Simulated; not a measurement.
# Ge6Ni6Ho2, PBE: a self-consistent calculation at fixed positions

Program: an electronic-structure code (development build), plane waves with its own PAW datasets. The cell is a known structure type with other elements put in, then strained and with its atoms displaced. It was generated, and needn't be a real material.

## Input

Lengths are in Å, energies in eV and positions fractional. Keys for the starting density, mixing and convergence are left out.

```yaml
crystal:
  lattice:
    - [-0.018641, 3.908695, -0.099814]
    - [3.950606, -0.018641, -0.038032]
    - [2.083547, 2.253571, -11.947678]
  atoms:
    - { symbol: Ge, position: [0.005917, 0.027497, 0.989231] }
    - { symbol: Ni, position: [0.591628, 0.100164, 0.885539] }
    - { symbol: Ni, position: [0.02985, 0.592312, 0.899767] }
    - { symbol: Ni, position: [0.369183, 0.953588, 0.105427] }
    - { symbol: Ni, position: [0.925144, 0.463342, 0.134208] }
    - { symbol: Ge, position: [0.722353, 0.263199, 0.510586] }
    - { symbol: Ge, position: [0.262224, 0.750717, 0.521622] }
    - { symbol: Ge, position: [0.088832, 0.091341, 0.793855] }
    - { symbol: Ge, position: [0.912508, 0.909542, 0.204542] }
    - { symbol: Ni, position: [0.244279, 0.23778, 0.603314] }
    - { symbol: Ni, position: [0.80391, 0.828435, 0.390884] }
    - { symbol: Ho, position: [0.378018, 0.372861, 0.288359] }
    - { symbol: Ho, position: [0.639787, 0.700083, 0.694593] }
    - { symbol: Ge, position: [0.539764, 0.495165, 0.005712] }
kpoints:
  mp_grid: { grid: [5, 5, 2], shift: [0.0, 0.0, 0.0] }
magnetization:
  spin_polarized: false
scf:
  occupations: { method: fermi_dirac }
  lower_state_search: "off"
hamiltonian:
  pseudopotentials: { kind: paw }
  xc: pbe
basis:
  ecutwfc: 420
```

## Result

- Free energy: -83440.8380 eV per cell, -5960.0599 eV per atom (its zero depends on the PAW datasets)
- Energy extrapolated to zero smearing: -83440.1199 eV per cell
- Valence electrons: 234
- k-points at the start of the run: 26
- Spin: not polarised

Electrons near each atom are the smooth valence density's integral over a sphere (radii in Å: Ge 1.40, Ni 1.38, Ho 1.40). The spheres may overlap, only waves up to 11 Å⁻¹ are summed, and the values aren't ionic charges.

| Atom | Electrons |
|---|---|
| Ge 1 | 14.06 |
| Ni 2 | 18.57 |
| Ni 3 | 18.70 |
| Ni 4 | 18.80 |
| Ni 5 | 18.53 |
| Ge 6 | 13.71 |
| Ge 7 | 13.59 |
| Ge 8 | 14.03 |
| Ge 9 | 14.46 |
| Ni 10 | 18.78 |
| Ni 11 | 18.03 |
| Ho 12 | 19.10 |
| Ho 13 | 19.14 |
| Ge 14 | 13.84 |

Long-wave Fourier components of the smooth valence density, as its integral over the cell times exp(-iG·r), in electrons:

| h k l | d, Å | Re | Im |
|---|---|---|---|
| 0 0 1 | 11.865 | 21.3 | 0.07 |
| 0 0 2 | 5.933 | 14.7 | -7.78 |
| 0 0 3 | 3.955 | -10.5 | 16.6 |
| 0 1 1 | 3.909 | 8.54 | 4.37 |
| 1 0 1 | 3.885 | 16.1 | -2.19 |
| 0 1 0 | 3.884 | 9.26 | 0.01 |
| 1 0 0 | 3.821 | 5.76 | 3.64 |
| 1 0 2 | 3.575 | -20.6 | 4.59 |
| 0 1 2 | 3.562 | -1.84 | 4.24 |
| 0 1 -1 | 3.506 | -0.56 | -7.35 |
| 1 0 -1 | 3.432 | 9.72 | 5.23 |
| 1 0 3 | 3.095 | -3.27 | 1.34 |
| 0 1 3 | 3.066 | 14.9 | -6.16 |
| 0 1 -2 | 3.007 | 4.54 | -8.27 |

This state isn't known to be the ground state.
